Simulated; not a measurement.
# ScAl2O2C2, a composed functional: a self-consistent calculation at fixed positions

Program: an electronic-structure code (development build), plane waves with its own PAW datasets. The cell is a crystal's, with a point defect. It was generated, and needn't be a real material.

## Input

Lengths are in Å, energies in eV and positions fractional. Keys for the starting density, mixing and convergence are left out.

```yaml
crystal:
  lattice:
    - [1.660955, 2.843062, -0.044766]
    - [-1.624737, 2.822151, -0.053476]
    - [0.014749, -2.063069, 9.525189]
  atoms:
    - { symbol: Sc, position: [0.981085, 0.001384, 0.000856] }
    - { symbol: Al, position: [0.735078, 0.734015, 0.216525] }
    - { symbol: Al, position: [0.265237, 0.243325, 0.772422] }
    - { symbol: O, position: [0.224031, 0.143282, 0.608955] }
    - { symbol: O, position: [0.793783, 0.807042, 0.414816] }
    - { symbol: C, position: [0.661016, 0.58384, 0.851751] }
    - { symbol: C, position: [0.391098, 0.355768, 0.149765] }
kpoints:
  mp_grid: { grid: [6, 6, 2], shift: [0.0, 0.5, 0.0] }
magnetization:
  spin_polarized: false
scf:
  occupations: { method: fermi_dirac, width: 0.0469 }
  lower_state_search: "off"
hamiltonian:
  pseudopotentials: { kind: paw }
  xc:
    exchange: { pbe: { weight: 1.0, kappa: 0.675, mu: 0.215 } }
    correlation: pbe
basis:
  ecutwfc: 420
```

## Result

- Free energy: -4832.7877 eV per cell, -690.3982 eV per atom (its zero depends on the PAW datasets)
- Energy extrapolated to zero smearing: -4832.7623 eV per cell
- Valence electrons: 37
- k-points at the start of the run: 36
- Spin: not polarised

Electrons near each atom are the smooth valence density's integral over a sphere (radii in Å: Sc 1.40, Al 1.40, O 0.95, C 1.06). The spheres may overlap, only waves up to 11 Å⁻¹ are summed, and the values aren't ionic charges.

| Atom | Electrons |
|---|---|
| Sc 1 | 10.00 |
| Al 2 | 3.12 |
| Al 3 | 4.10 |
| O 4 | 5.51 |
| O 5 | 5.27 |
| C 6 | 3.86 |
| C 7 | 3.93 |

Long-wave Fourier components of the smooth valence density, as its integral over the cell times exp(-iG·r), in electrons:

| h k l | d, Å | Re | Im |
|---|---|---|---|
| 0 0 1 | 9.488 | 5.99 | 0.69 |
| 0 0 2 | 4.744 | 7.54 | -0.90 |
| 0 0 3 | 3.163 | 3.28 | -0.55 |
| 1 0 0 | 2.840 | 4.68 | 1.02 |
| 1 1 -1 | 2.827 | 4.07 | 1.04 |
| 1 0 -1 | 2.809 | 0.00 | 0.54 |
| 0 1 0 | 2.806 | 6.62 | -0.21 |
| 0 1 -1 | 2.784 | -1.68 | -1.68 |
| 1 1 0 | 2.758 | -0.94 | -0.05 |
| 1 1 -2 | 2.663 | 5.11 | 1.20 |
| 1 0 1 | 2.640 | 5.06 | 1.08 |
| 0 1 1 | 2.606 | 2.92 | -0.60 |
| 1 0 -2 | 2.567 | 16.6 | 0.84 |
| 0 1 -2 | 2.555 | 15.9 | 3.02 |

This state isn't known to be the ground state.
